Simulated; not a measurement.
# Sn2H8, a composed functional: a self-consistent calculation at fixed positions

Program: an electronic-structure code (development build), plane waves with its own PAW datasets. The cell is strained, with displaced atoms. It was generated, and needn't be a real material.

## Input

Lengths are in Å, energies in eV and positions fractional. Keys for the starting density, mixing and convergence are left out.

```yaml
crystal:
  lattice:
    - [0.110664, 4.73954, -0.083796]
    - [4.236462, -2.261789, 0.167887]
    - [-0.309702, 2.506781, -8.243714]
  atoms:
    - { symbol: Sn, position: [0.910372, 0.760089, 0.760809] }
    - { symbol: Sn, position: [0.053264, 0.250223, 0.252767] }
    - { symbol: H, position: [0.959633, 0.468732, 0.800524] }
    - { symbol: H, position: [0.307804, 0.061323, 0.702252] }
    - { symbol: H, position: [0.022989, 0.530323, 0.208492] }
    - { symbol: H, position: [0.664619, 0.952043, 0.302826] }
    - { symbol: H, position: [0.728119, 0.65002, 0.582617] }
    - { symbol: H, position: [0.669696, 0.85552, 0.944745] }
    - { symbol: H, position: [0.244656, 0.3558, 0.43342] }
    - { symbol: H, position: [0.301631, 0.152245, 0.082899] }
kpoints:
  mp_grid: { grid: [5, 4, 3], shift: [0.5, 0.0, 0.0] }
magnetization:
  spin_polarized: false
scf:
  occupations: { method: fermi_dirac }
  lower_state_search: "off"
hamiltonian:
  pseudopotentials: { kind: paw }
  xc:
    exchange: { pbe: { weight: 1.0, kappa: 0.563, mu: 0.1196 } }
    correlation: lyp
basis:
  ecutwfc: 420
```

## Result

- Free energy: -11981.6925 eV per cell, -1198.1692 eV per atom (its zero depends on the PAW datasets)
- Energy extrapolated to zero smearing: -11981.6925 eV per cell
- Valence electrons: 36
- k-points at the start of the run: 31
- Spin: not polarised

Electrons near each atom are the smooth valence density's integral over a sphere (radii in Å: Sn 1.40, H 0.66). The spheres may overlap, only waves up to 11 Å⁻¹ are summed, and the values aren't ionic charges.

| Atom | Electrons |
|---|---|
| Sn 1 | 12.51 |
| Sn 2 | 12.62 |
| H 3 | 0.69 |
| H 4 | 0.62 |
| H 5 | 0.74 |
| H 6 | 0.63 |
| H 7 | 0.59 |
| H 8 | 0.62 |
| H 9 | 0.57 |
| H 10 | 0.65 |

Long-wave Fourier components of the smooth valence density, as its integral over the cell times exp(-iG·r), in electrons:

| h k l | d, Å | Re | Im |
|---|---|---|---|
| 0 0 1 | 8.183 | 0.60 | -0.10 |
| 0 1 0 | 4.278 | 0.58 | -0.11 |
| 1 0 0 | 4.102 | 18.2 | 2.01 |
| 1 0 1 | 4.094 | -8.40 | -0.50 |
| 0 0 2 | 4.092 | -20.8 | 1.56 |
| 1 -1 1 | 4.000 | 18.2 | 1.96 |
| 0 1 -1 | 3.914 | 20.8 | 0.34 |
| 1 -1 0 | 3.876 | 9.25 | 1.43 |
| 0 1 1 | 3.679 | -18.5 | 1.36 |
| 1 -1 2 | 3.365 | -7.35 | -0.50 |
| 1 0 -1 | 3.351 | 8.38 | 1.32 |
| 1 0 2 | 3.338 | -18.3 | -0.39 |
| 1 -1 -1 | 3.155 | -16.5 | -3.01 |
| 0 1 -2 | 3.074 | 0.57 | 0.18 |

This state isn't known to be the ground state.
